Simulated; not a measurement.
# Cu4Sc4O8, PBE +U: a self-consistent calculation at fixed positions

Program: an electronic-structure code (development build), plane waves with its own PAW datasets. The cell matches entry 4000165 of the Crystallography Open Database, at 0.962 times its volume per atom.

## Input

Lengths are in Å, energies in eV and positions fractional. Keys for the starting density, mixing and convergence are left out.

```yaml
crystal:
  lattice:
    - [3.19023677, 0.0, 11.27220284]
    - [-1.59511839, 2.76282501, 0.0]
    - [3.19023677, 0.0, -11.27220284]
  atoms:
    - { symbol: Cu, position: [0.29165, 0.6667, 0.04165] }
    - { symbol: Cu, position: [0.79165, 0.6667, 0.54165] }
    - { symbol: Cu, position: [0.2083, 0.3333, 0.4583] }
    - { symbol: Cu, position: [0.7083, 0.3333, 0.9583] }
    - { symbol: Sc, position: [0.0, 0.0, 0.0] }
    - { symbol: Sc, position: [0.5, 0.0, 0.5] }
    - { symbol: Sc, position: [0.25, 0.0, 0.75] }
    - { symbol: Sc, position: [0.75, 0.0, 0.25] }
    - { symbol: O, position: [0.21153, 0.6667, 0.12177] }
    - { symbol: O, position: [0.71153, 0.6667, 0.62177] }
    - { symbol: O, position: [0.12818, 0.3333, 0.53842] }
    - { symbol: O, position: [0.62818, 0.3333, 0.03842] }
    - { symbol: O, position: [0.37177, 0.6667, 0.96153] }
    - { symbol: O, position: [0.87177, 0.6667, 0.46153] }
    - { symbol: O, position: [0.28847, 0.3334, 0.37823] }
    - { symbol: O, position: [0.78847, 0.3334, 0.87823] }
kpoints:
  mp_grid: { grid: [4, 6, 4], shift: [0.0, 0.0, 0.0] }
magnetization:
  spin_polarized: false
scf:
  occupations: { method: fermi_dirac }
hamiltonian:
  pseudopotentials: { kind: paw }
  xc: pbe
  hubbard:
    projectors: all-electron-ortho-atomic
    sites: [{ species: Cu, l: d, u_eff: 5.41 }]
basis:
  ecutwfc: 420
```

## Result

- Free energy: -39598.4087 eV per cell, -2474.9005 eV per atom (its zero depends on the PAW datasets)
- Energy extrapolated to zero smearing: -39598.4087 eV per cell
- Valence electrons: 168
- k-points at the start of the run: 52
- Spin: not polarised

Electrons near each atom are the smooth valence density's integral over a sphere (radii in Å: Cu 1.40, Sc 1.40, O 0.95). The spheres may overlap, only waves up to 11 Å⁻¹ are summed, and the values aren't ionic charges.

| Atom | Electrons |
|---|---|
| Cu 1 | 19.19 |
| Cu 2 | 19.19 |
| Cu 3 | 19.19 |
| Cu 4 | 19.19 |
| Sc 5 | 10.07 |
| Sc 6 | 10.07 |
| Sc 7 | 10.07 |
| Sc 8 | 10.07 |
| O 9 | 5.80 |
| O 10 | 5.80 |
| O 11 | 5.80 |
| O 12 | 5.80 |
| O 13 | 5.80 |
| O 14 | 5.80 |
| O 15 | 5.80 |
| O 16 | 5.80 |

Eigenvalues of the Hubbard occupation matrices (for one spin):

- Cu 1 3d: 0.89 1.00 1.00 1.00 1.00
- Cu 2 3d: 0.89 1.00 1.00 1.00 1.00
- Cu 3 3d: 0.89 1.00 1.00 1.00 1.00
- Cu 4 3d: 0.89 1.00 1.00 1.00 1.00

Long-wave Fourier components of the smooth valence density, as its integral over the cell times exp(-iG·r), in electrons:

| h k l | d, Å | Re | Im |
|---|---|---|---|
| 2 0 -2 | 5.636 | -14.5 | 0.00 |
| 4 0 -4 | 2.818 | 59.1 | 0.00 |
| 1 -1 1 | 2.763 | -21.7 | -0.01 |
| 1 0 1 | 2.763 | -21.7 | -0.01 |
| 0 1 0 | 2.763 | -21.7 | 0.00 |
| 0 1 -2 | 2.683 | -63.2 | 0.02 |
| 2 -1 0 | 2.683 | 63.2 | 0.02 |
| 0 0 2 | 2.683 | 63.2 | 0.02 |
| 2 0 0 | 2.683 | -63.2 | -0.02 |
| 1 -1 -1 | 2.683 | -63.2 | 0.00 |
| 1 1 -1 | 2.683 | 63.2 | 0.00 |
| 1 1 -3 | 2.481 | 40.9 | -0.01 |
| 3 -1 -1 | 2.481 | 40.9 | 0.01 |
| 1 0 -3 | 2.481 | 40.9 | 0.00 |

This state isn't known to be the ground state.
